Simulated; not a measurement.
# TmCa7F16, r2SCAN +U: a self-consistent calculation at fixed positions

Program: an electronic-structure code (development build), plane waves with its own PAW datasets. The cell is a crystal's, with a point defect. It was generated, and needn't be a real material.

## Input

Lengths are in Å, energies in eV and positions fractional. Keys for the starting density, mixing and convergence are left out.

```yaml
crystal:
  lattice:
    - [0.0, 5.44874802, 5.44874802]
    - [5.44874802, 0.0, 5.44874802]
    - [5.44874802, 5.44874802, 0.0]
  atoms:
    - { symbol: Tm, position: [0.0, 0.0, 0.0], spin: 2.0 }
    - { symbol: Ca, position: [0.0, 0.0, 0.5] }
    - { symbol: Ca, position: [0.0, 0.5, 0.0] }
    - { symbol: Ca, position: [0.0, 0.5, 0.5] }
    - { symbol: Ca, position: [0.5, 0.0, 0.0] }
    - { symbol: Ca, position: [0.5, 0.0, 0.5] }
    - { symbol: Ca, position: [0.5, 0.5, 0.0] }
    - { symbol: Ca, position: [0.5, 0.5, 0.5] }
    - { symbol: F, position: [0.13093042, 0.13093042, 0.13093042] }
    - { symbol: F, position: [0.13093042, 0.13093042, 0.60720874] }
    - { symbol: F, position: [0.13093042, 0.60720874, 0.13093042] }
    - { symbol: F, position: [0.125, 0.625, 0.625] }
    - { symbol: F, position: [0.60720874, 0.13093042, 0.13093042] }
    - { symbol: F, position: [0.625, 0.125, 0.625] }
    - { symbol: F, position: [0.625, 0.625, 0.125] }
    - { symbol: F, position: [0.625, 0.625, 0.625] }
    - { symbol: F, position: [0.375, 0.375, 0.375] }
    - { symbol: F, position: [0.375, 0.375, 0.875] }
    - { symbol: F, position: [0.375, 0.875, 0.375] }
    - { symbol: F, position: [0.39279126, 0.86906958, 0.86906958] }
    - { symbol: F, position: [0.875, 0.375, 0.375] }
    - { symbol: F, position: [0.86906958, 0.39279126, 0.86906958] }
    - { symbol: F, position: [0.86906958, 0.86906958, 0.39279126] }
    - { symbol: F, position: [0.86906958, 0.86906958, 0.86906958] }
kpoints:
  mp_grid: { grid: [3, 3, 3], shift: [0.0, 0.0, 0.0] }
magnetization:
  spin_polarized: true
scf:
  occupations: { method: fermi_dirac, width: 0.0442 }
hamiltonian:
  pseudopotentials: { kind: paw }
  xc: r2scan
  hubbard:
    projectors: all-electron-ortho-atomic
    sites: [{ species: Tm, l: f, u_eff: 3.48 }]
basis:
  ecutwfc: 500
total_charge: 1
```

## Result

- Free energy: -38692.8634 eV per cell, -1612.2026 eV per atom (its zero depends on the PAW datasets)
- Energy extrapolated to zero smearing: -38692.8634 eV per cell
- Valence electrons: 204
- k-points at the start of the run: 14 (the crystal's symmetry wasn't imposed)
- Spin: collinear

Electrons near each atom are the smooth valence density's integral over a sphere (radii in Å: Tm 1.40, Ca 1.40, F 0.96). The spheres may overlap, only waves up to 11 Å⁻¹ are summed, and the values aren't ionic charges. The spin moments are the program's own, from other spheres that don't overlap.

| Atom | Electrons | Spin moment, μB |
|---|---|---|
| Tm 1 | 20.32 | 1.99 |
| Ca 2 | 8.51 | 0.00 |
| Ca 3 | 8.51 | 0.00 |
| Ca 4 | 8.51 | 0.00 |
| Ca 5 | 8.51 | 0.00 |
| Ca 6 | 8.51 | 0.00 |
| Ca 7 | 8.51 | 0.00 |
| Ca 8 | 8.49 | 0.00 |
| F 9 | 6.75 | 0.00 |
| F 10 | 6.75 | 0.00 |
| F 11 | 6.75 | 0.00 |
| F 12 | 6.77 | 0.00 |
| F 13 | 6.75 | 0.00 |
| F 14 | 6.77 | 0.00 |
| F 15 | 6.77 | 0.00 |
| F 16 | 6.77 | 0.00 |
| F 17 | 6.77 | 0.00 |
| F 18 | 6.77 | 0.00 |
| F 19 | 6.77 | 0.00 |
| F 20 | 6.75 | 0.00 |
| F 21 | 6.77 | 0.00 |
| F 22 | 6.75 | 0.00 |
| F 23 | 6.75 | 0.00 |
| F 24 | 6.75 | 0.00 |

Eigenvalues of the Hubbard occupation matrices (spin up; spin down):

- Tm 1 4f: 1.00 1.00 1.00 1.00 1.00 1.00 1.00; 0.01 0.02 1.00 1.00 1.00 1.00 1.00

Long-wave Fourier components of the smooth valence density, as its integral over the cell times exp(-iG·r), in electrons:

| h k l | d, Å | Re | Im |
|---|---|---|---|
| 0 0 1 | 6.292 | 9.62 | 0.00 |
| 0 1 0 | 6.292 | 9.61 | 0.00 |
| 1 0 0 | 6.292 | 9.62 | 0.00 |
| 1 1 1 | 6.292 | 9.62 | 0.00 |
| 0 1 1 | 5.449 | 7.64 | 0.00 |
| 1 0 1 | 5.449 | 7.64 | 0.00 |
| 1 1 0 | 5.449 | 7.64 | 0.00 |
| 0 1 -1 | 3.853 | 11.0 | 0.00 |
| 1 0 -1 | 3.853 | 11.0 | 0.00 |
| 1 1 2 | 3.853 | 11.0 | 0.00 |
| 1 2 1 | 3.853 | 11.0 | 0.00 |
| 1 -1 0 | 3.853 | 11.0 | 0.00 |
| 2 1 1 | 3.853 | 11.0 | 0.00 |
| 0 1 2 | 3.286 | 9.94 | 0.00 |

This state isn't known to be the ground state. An open f shell has many self-consistent states, and a run often ends in a higher one.
